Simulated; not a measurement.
# Sr4Bi2S2, a composed functional: a self-consistent calculation at fixed positions

Program: an electronic-structure code (development build), plane waves with its own PAW datasets. The cell is a known structure type with other elements put in, at an estimated volume. It was generated, and needn't be a real material.

## Input

Lengths are in Å, energies in eV and positions fractional. Keys for the starting density, mixing and convergence are left out.

```yaml
crystal:
  lattice:
    - [2.103873, 3.644011, 0.0]
    - [-2.103873, 3.644011, 0.0]
    - [0.0, 0.0, 15.00465]
  atoms:
    - { symbol: Sr, position: [0.33333, 0.33334, 0.099] }
    - { symbol: Sr, position: [0.66666, 0.66667, 0.599] }
    - { symbol: Sr, position: [0.33333, 0.33334, 0.401] }
    - { symbol: Sr, position: [0.66667, 0.66667, 0.901] }
    - { symbol: Bi, position: [0.0, 0.0, 0.0] }
    - { symbol: Bi, position: [0.0, 0.0, 0.5] }
    - { symbol: S, position: [0.66667, 0.66666, 0.25] }
    - { symbol: S, position: [0.33334, 0.33333, 0.75] }
kpoints:
  mp_grid: { grid: [3, 3, 1], shift: [0, 0, 0] }
magnetization:
  spin_polarized: false
scf:
  occupations: { method: fermi_dirac }
hamiltonian:
  pseudopotentials: { kind: paw }
  xc:
    exchange: pbe
    correlation: pbe
    exx: { coeff: 0.269, omega: 0.157 }
basis:
  ecutwfc: 420
```

## Result

The hybrid ran on the mesh above. Its free energy and density were then corrected to a 5×5×2 mesh, by adding the change that a PBE run showed between the two meshes.

- Free energy: -40796.2453 eV per cell, -5099.5307 eV per atom (its zero depends on the PAW datasets)
- Valence electrons: 82
- k-points at the start of the run: 3
- Spin: not polarised

Electrons near each atom are the smooth valence density's integral over a sphere (radii in Å: Sr 1.40, Bi 1.40, S 1.32). The spheres may overlap, only waves up to 11 Å⁻¹ are summed, and the values aren't ionic charges.

| Atom | Electrons |
|---|---|
| Sr 1 | 8.22 |
| Sr 2 | 8.22 |
| Sr 3 | 8.22 |
| Sr 4 | 8.22 |
| Bi 5 | 13.42 |
| Bi 6 | 13.42 |
| S 7 | 5.12 |
| S 8 | 5.12 |

Long-wave Fourier components of the smooth valence density, as its integral over the cell times exp(-iG·r), in electrons:

| h k l | d, Å | Re | Im |
|---|---|---|---|
| 0 0 2 | 7.502 | 26.9 | 0.00 |
| 0 0 4 | 3.751 | 8.67 | 0.00 |
| 1 1 0 | 3.644 | 4.46 | 0.00 |
| 0 1 0 | 3.644 | 4.46 | 0.00 |
| 1 0 0 | 3.644 | 4.46 | 0.00 |
| 1 1 1 | 3.541 | 5.23 | 0.00 |
| 1 1 -1 | 3.541 | -5.23 | 0.00 |
| 0 1 1 | 3.541 | -5.23 | 0.00 |
| 0 1 -1 | 3.541 | 5.23 | 0.00 |
| 1 0 1 | 3.541 | -5.23 | 0.00 |
| 1 0 -1 | 3.541 | 5.23 | 0.00 |
| 1 1 2 | 3.278 | 17.2 | 0.00 |
| 1 1 -2 | 3.278 | 17.2 | 0.00 |
| 0 1 2 | 3.278 | 17.2 | 0.00 |

This state isn't known to be the ground state.
